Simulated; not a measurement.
# Li2Ti2O4, r2SCAN +U: a self-consistent calculation at fixed positions

Program: an electronic-structure code (development build), plane waves with its own PAW datasets. The cell is a known structure type with other elements put in, at an estimated volume. It was generated, and needn't be a real material.

## Input

Lengths are in Å, energies in eV and positions fractional. Keys for the starting density, mixing and convergence are left out.

```yaml
crystal:
  lattice:
    - [2.86901025, 0.0, 0.0]
    - [0.0, 5.89149737, 0.0]
    - [0.0, 0.0, 4.68209343]
  atoms:
    - { symbol: Li, position: [0.0, 0.5, 0.0], spin: 0.0 }
    - { symbol: Li, position: [0.5, 0.75, 0.5], spin: 0.0 }
    - { symbol: Ti, position: [0.0, 0.0, 0.0], spin: 1.0 }
    - { symbol: Ti, position: [0.5, 0.25, 0.5], spin: 1.0 }
    - { symbol: O, position: [0.0, 0.46, 0.5], spin: 0.0 }
    - { symbol: O, position: [0.5, 0.21, 0.0], spin: 0.0 }
    - { symbol: O, position: [0.5, 0.79, 0.0], spin: 0.0 }
    - { symbol: O, position: [0.0, 0.04, 0.5], spin: 0.0 }
kpoints:
  mp_grid: { grid: [6, 3, 4], shift: [0.5, 0.0, 0.0] }
magnetization:
  spin_polarized: true
scf:
  occupations: { method: fermi_dirac }
hamiltonian:
  pseudopotentials: { kind: paw }
  xc: r2scan
  hubbard:
    projectors: all-electron-ortho-atomic
    sites: [{ species: Ti, l: d, u_eff: 4.79 }]
basis:
  ecutwfc: 500
```

## Result

- Free energy: -7697.3185 eV per cell, -962.1648 eV per atom (its zero depends on the PAW datasets)
- Energy extrapolated to zero smearing: -7697.3185 eV per cell
- Valence electrons: 54
- k-points at the start of the run: 36 (the crystal's symmetry wasn't imposed)
- Spin: collinear
- Total spin moment of the cell: about 2.0 μB

Electrons near each atom are the smooth valence density's integral over a sphere (radii in Å: Li 1.40, Ti 1.40, O 0.95). The spheres may overlap, only waves up to 11 Å⁻¹ are summed, and the values aren't ionic charges. The spin moments are the program's own, from other spheres that don't overlap.

| Atom | Electrons | Spin moment, μB |
|---|---|---|
| Li 1 | 2.87 | 0.00 |
| Li 2 | 2.87 | 0.00 |
| Ti 3 | 12.06 | 0.67 |
| Ti 4 | 12.06 | 0.67 |
| O 5 | 5.85 | 0.01 |
| O 6 | 5.90 | 0.01 |
| O 7 | 5.85 | 0.01 |
| O 8 | 5.90 | 0.01 |

Long-wave Fourier components of the smooth valence density, as the integral over the cell of the density times exp(-iG·r), in electrons:

| h k l | d, Å | Re | Im |
|---|---|---|---|
| 0 1 0 | 5.891 | 10.4 | -10.4 |
| 0 1 1 | 3.666 | 8.76 | 8.76 |
| 0 1 -1 | 3.666 | 8.76 | 8.76 |
| 1 1 0 | 2.579 | 2.66 | 2.59 |
| 1 -1 0 | 2.579 | 2.59 | -2.66 |
| 0 2 1 | 2.493 | 1.73 | 0.00 |
| 0 2 -1 | 2.493 | 1.73 | 0.00 |
| 1 0 1 | 2.446 | -0.07 | 0.01 |
| 1 0 -1 | 2.446 | -0.07 | 0.01 |
| 0 0 2 | 2.341 | 29.9 | 0.00 |
| 1 1 1 | 2.259 | 2.26 | -2.20 |
| 1 1 -1 | 2.259 | 2.26 | -2.20 |
| 1 -1 1 | 2.259 | 2.20 | 2.26 |
| 1 -1 -1 | 2.259 | 2.20 | 2.26 |

This state isn't known to be the ground state.
